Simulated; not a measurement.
# BeNa4P2, HSE06: a self-consistent calculation at fixed positions

Program: an electronic-structure code (development build), plane waves with its own PAW datasets. The cell is a known structure type with other elements put in, at an estimated volume. It was generated, and needn't be a real material.

## Input

Lengths are in Å, energies in eV and positions fractional. Keys for the starting density, mixing and convergence are left out.

```yaml
crystal:
  lattice:
    - [2.75832, 4.77755, 0.0]
    - [-2.75832, 4.77755, 0.0]
    - [-2.75832, 1.592514, 8.734441]
  atoms:
    - { symbol: Be, position: [0.0, 0.0, 0.0] }
    - { symbol: Na, position: [0.3921, 0.2158, 0.1763] }
    - { symbol: Na, position: [0.6079, 0.7842, 0.8237] }
    - { symbol: P, position: [0.0884, 0.8232, 0.2652] }
    - { symbol: P, position: [0.9116, 0.1768, 0.7348] }
    - { symbol: Na, position: [0.208, 0.584, 0.624] }
    - { symbol: Na, position: [0.792, 0.416, 0.376] }
kpoints:
  mp_grid: { grid: [3, 3, 1], shift: [0, 0, 0] }
magnetization:
  spin_polarized: false
scf:
  occupations: { method: gaussian, width: 0.0399 }
hamiltonian:
  pseudopotentials: { kind: paw }
  xc: hse06
basis:
  ecutwfc: 420
```

## Result

The hybrid ran on the mesh above. Its free energy and density were then corrected to a 4×4×2 mesh, by adding the change that a PBE run showed between the two meshes.

- Free energy: -7552.4748 eV per cell, -1078.9250 eV per atom (its zero depends on the PAW datasets)
- Valence electrons: 48
- k-points at the start of the run: 4
- Spin: not polarised

Electrons near each atom are the smooth valence density's integral over a sphere (radii in Å: Be 1.31, Na 1.40, P 1.39). The spheres may overlap, only waves up to 11 Å⁻¹ are summed, and the values aren't ionic charges.

| Atom | Electrons |
|---|---|
| Be 1 | 1.43 |
| Na 2 | 8.15 |
| Na 3 | 8.15 |
| P 4 | 4.22 |
| P 5 | 4.22 |
| Na 6 | 8.15 |
| Na 7 | 8.15 |

Long-wave Fourier components of the smooth valence density, as its integral over the cell times exp(-iG·r), in electrons:

| h k l | d, Å | Re | Im |
|---|---|---|---|
| 0 0 1 | 8.734 | -3.70 | 0.00 |
| 0 1 1 | 4.700 | -0.75 | 0.00 |
| 1 0 0 | 4.700 | -0.75 | 0.00 |
| 1 1 0 | 4.700 | -0.75 | 0.00 |
| 0 1 0 | 4.488 | -5.75 | 0.00 |
| 1 0 -1 | 4.488 | -5.75 | 0.00 |
| 1 1 1 | 4.488 | -5.75 | 0.00 |
| 0 0 2 | 4.367 | -14.6 | 0.00 |
| 0 1 2 | 3.860 | -8.61 | 0.00 |
| 1 0 1 | 3.860 | -8.61 | 0.00 |
| 1 1 -1 | 3.860 | -8.61 | 0.00 |
| 0 1 -1 | 3.531 | 23.4 | 0.00 |
| 1 0 -2 | 3.531 | 23.4 | 0.00 |
| 1 1 2 | 3.531 | 23.4 | 0.00 |

This state isn't known to be the ground state.
